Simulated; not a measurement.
# Zn12Ti4, PBE: a self-consistent calculation at fixed positions

Program: an electronic-structure code (development build), plane waves with its own PAW datasets. The cell is disordered. It was generated, and needn't be a real material.

## Input

Lengths are in Å, energies in eV and positions fractional. Keys for the starting density, mixing and convergence are left out.

```yaml
crystal:
  lattice:
    - [5.813855, -0.022846, -0.189973]
    - [-1.448389, 6.988939, 0.159972]
    - [0.539311, 0.908197, 6.610293]
  atoms:
    - { symbol: Zn, position: [0.655858, 0.430899, 0.54494] }
    - { symbol: Zn, position: [0.310159, 0.349217, 0.290495] }
    - { symbol: Zn, position: [0.90418, 0.371848, 0.275624] }
    - { symbol: Zn, position: [0.420309, 0.504809, 0.813945] }
    - { symbol: Zn, position: [0.012702, 0.430826, 0.727811] }
    - { symbol: Zn, position: [0.804211, 0.05449, 0.181127] }
    - { symbol: Zn, position: [0.20494, 0.013215, 0.242559] }
    - { symbol: Zn, position: [0.539468, 0.101697, 0.721153] }
    - { symbol: Zn, position: [0.529229, 0.237956, 0.031115] }
    - { symbol: Zn, position: [0.347968, 0.783043, 0.961748] }
    - { symbol: Zn, position: [0.800879, 0.922726, 0.570572] }
    - { symbol: Zn, position: [0.948097, 0.698004, 0.352974] }
    - { symbol: Ti, position: [0.252932, 0.807899, 0.59789] }
    - { symbol: Ti, position: [0.081124, 0.04211, 0.8595] }
    - { symbol: Ti, position: [0.828442, 0.635604, 0.974523] }
    - { symbol: Ti, position: [0.520787, 0.709748, 0.295112] }
kpoints:
  mp_grid: { grid: [3, 3, 3], shift: [0.0, 0.5, 0.5] }
magnetization:
  spin_polarized: false
scf:
  occupations: { method: fermi_dirac }
  lower_state_search: "off"
hamiltonian:
  pseudopotentials: { kind: paw }
  xc: pbe
basis:
  ecutwfc: 420
```

## Result

- Free energy: -49822.1373 eV per cell, -3113.8836 eV per atom (its zero depends on the PAW datasets)
- Energy extrapolated to zero smearing: -49821.9082 eV per cell
- Valence electrons: 192
- k-points at the start of the run: 14
- Spin: not polarised

Electrons near each atom are the smooth valence density's integral over a sphere (radii in Å: Zn 1.40, Ti 1.40). The spheres may overlap, only waves up to 11 Å⁻¹ are summed, and the values aren't ionic charges.

| Atom | Electrons |
|---|---|
| Zn 1 | 11.54 |
| Zn 2 | 11.32 |
| Zn 3 | 11.43 |
| Zn 4 | 11.47 |
| Zn 5 | 11.30 |
| Zn 6 | 11.44 |
| Zn 7 | 11.53 |
| Zn 8 | 11.45 |
| Zn 9 | 11.49 |
| Zn 10 | 11.47 |
| Zn 11 | 11.33 |
| Zn 12 | 11.66 |
| Ti 13 | 10.92 |
| Ti 14 | 10.79 |
| Ti 15 | 10.73 |
| Ti 16 | 10.92 |

Long-wave Fourier components of the smooth valence density, as its integral over the cell times exp(-iG·r), in electrons:

| h k l | d, Å | Re | Im |
|---|---|---|---|
| 0 1 0 | 6.903 | -1.11 | 4.02 |
| 0 0 1 | 6.609 | 1.27 | -5.31 |
| 1 0 0 | 5.673 | -3.41 | 3.32 |
| 0 1 1 | 5.183 | 3.82 | -9.18 |
| 1 -1 0 | 4.938 | -1.76 | -13.4 |
| 1 0 1 | 4.483 | -2.59 | -19.1 |
| 0 1 -1 | 4.448 | 8.17 | -4.88 |
| 1 0 -1 | 4.146 | -13.5 | 0.21 |
| 1 -1 -1 | 4.034 | 0.61 | 10.5 |
| 1 1 0 | 3.981 | 10.1 | -0.29 |
| 1 -1 1 | 3.882 | 1.11 | -12.7 |
| 1 1 1 | 3.648 | -3.51 | 3.18 |
| 0 2 0 | 3.451 | 9.57 | 8.79 |
| 0 0 2 | 3.304 | -25.1 | 4.91 |

This state isn't known to be the ground state.
